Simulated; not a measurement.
# Li4Pd2Sn2S8, a composed functional: a self-consistent calculation at fixed positions

Program: an electronic-structure code (development build), plane waves with its own PAW datasets. The cell is a known structure type with other elements put in, then strained and with its atoms displaced. It was generated, and needn't be a real material.

## Input

Lengths are in Å, energies in eV and positions fractional. Keys for the starting density, mixing and convergence are left out.

```yaml
crystal:
  lattice:
    - [6.361292, -0.040189, -0.025896]
    - [-0.042566, 6.73715, -0.01521]
    - [-0.030751, -0.017987, 8.135591]
  atoms:
    - { symbol: Li, position: [0.276475, 0.170061, 0.416335] }
    - { symbol: Li, position: [0.807405, 0.82777, 0.946939] }
    - { symbol: Li, position: [0.317968, 0.6735, 0.168771] }
    - { symbol: Li, position: [0.776531, 0.343173, 0.691741] }
    - { symbol: Pd, position: [0.797665, 0.328443, 0.207382] }
    - { symbol: Pd, position: [0.312803, 0.660554, 0.703215] }
    - { symbol: Sn, position: [0.313229, 0.177915, 0.952837] }
    - { symbol: Sn, position: [0.803331, 0.839509, 0.471047] }
    - { symbol: S, position: [0.403803, 0.351751, 0.16958] }
    - { symbol: S, position: [0.907876, 0.696655, 0.669113] }
    - { symbol: S, position: [0.917238, 0.197916, 0.969051] }
    - { symbol: S, position: [0.43222, 0.812012, 0.45031] }
    - { symbol: S, position: [0.429096, 0.84448, 0.940811] }
    - { symbol: S, position: [0.912033, 0.166132, 0.453296] }
    - { symbol: S, position: [0.408255, 0.367575, 0.704341] }
    - { symbol: S, position: [0.926648, 0.658114, 0.204052] }
kpoints:
  mp_grid: { grid: [3, 3, 3], shift: [0.5, 0.5, 0.5] }
magnetization:
  spin_polarized: false
scf:
  occupations: { method: fermi_dirac }
  lower_state_search: "off"
hamiltonian:
  pseudopotentials: { kind: paw }
  xc:
    exchange: { pbe: { weight: 1.0, kappa: 1.146, mu: 0.152 } }
    correlation: pbe
basis:
  ecutwfc: 420
```

## Result

- Free energy: -33719.0753 eV per cell, -2107.4422 eV per atom (its zero depends on the PAW datasets)
- Energy extrapolated to zero smearing: -33718.8217 eV per cell
- Valence electrons: 124
- k-points at the start of the run: 14
- Spin: not polarised

Electrons near each atom are the smooth valence density's integral over a sphere (radii in Å: Li 1.40, Pd 1.40, Sn 1.40, S 1.32). The spheres may overlap, only waves up to 11 Å⁻¹ are summed, and the values aren't ionic charges.

| Atom | Electrons |
|---|---|
| Li 1 | 2.67 |
| Li 2 | 2.72 |
| Li 3 | 2.99 |
| Li 4 | 2.78 |
| Pd 5 | 17.33 |
| Pd 6 | 17.49 |
| Sn 7 | 12.52 |
| Sn 8 | 12.85 |
| S 9 | 5.52 |
| S 10 | 5.75 |
| S 11 | 5.35 |
| S 12 | 5.35 |
| S 13 | 5.40 |
| S 14 | 5.46 |
| S 15 | 5.60 |
| S 16 | 5.28 |

Long-wave Fourier components of the smooth valence density, as its integral over the cell times exp(-iG·r), in electrons:

| h k l | d, Å | Re | Im |
|---|---|---|---|
| 0 0 1 | 8.135 | -0.18 | 0.73 |
| 0 1 0 | 6.737 | -6.76 | -0.05 |
| 1 0 0 | 6.361 | -2.40 | 1.15 |
| 0 1 -1 | 5.200 | 18.0 | -23.2 |
| 0 1 1 | 5.177 | -20.5 | -23.9 |
| 1 0 -1 | 5.030 | -32.0 | 0.44 |
| 1 0 1 | 4.992 | 21.0 | -22.8 |
| 1 -1 0 | 4.654 | -3.96 | 6.23 |
| 1 1 0 | 4.596 | 8.08 | -0.86 |
| 0 0 2 | 4.068 | -3.86 | -8.29 |
| 1 -1 -1 | 4.045 | 4.55 | -17.1 |
| 1 -1 1 | 4.035 | -14.2 | -5.01 |
| 1 1 -1 | 4.017 | 5.37 | -11.5 |
| 1 1 1 | 3.987 | -14.3 | -6.71 |

This state isn't known to be the ground state.
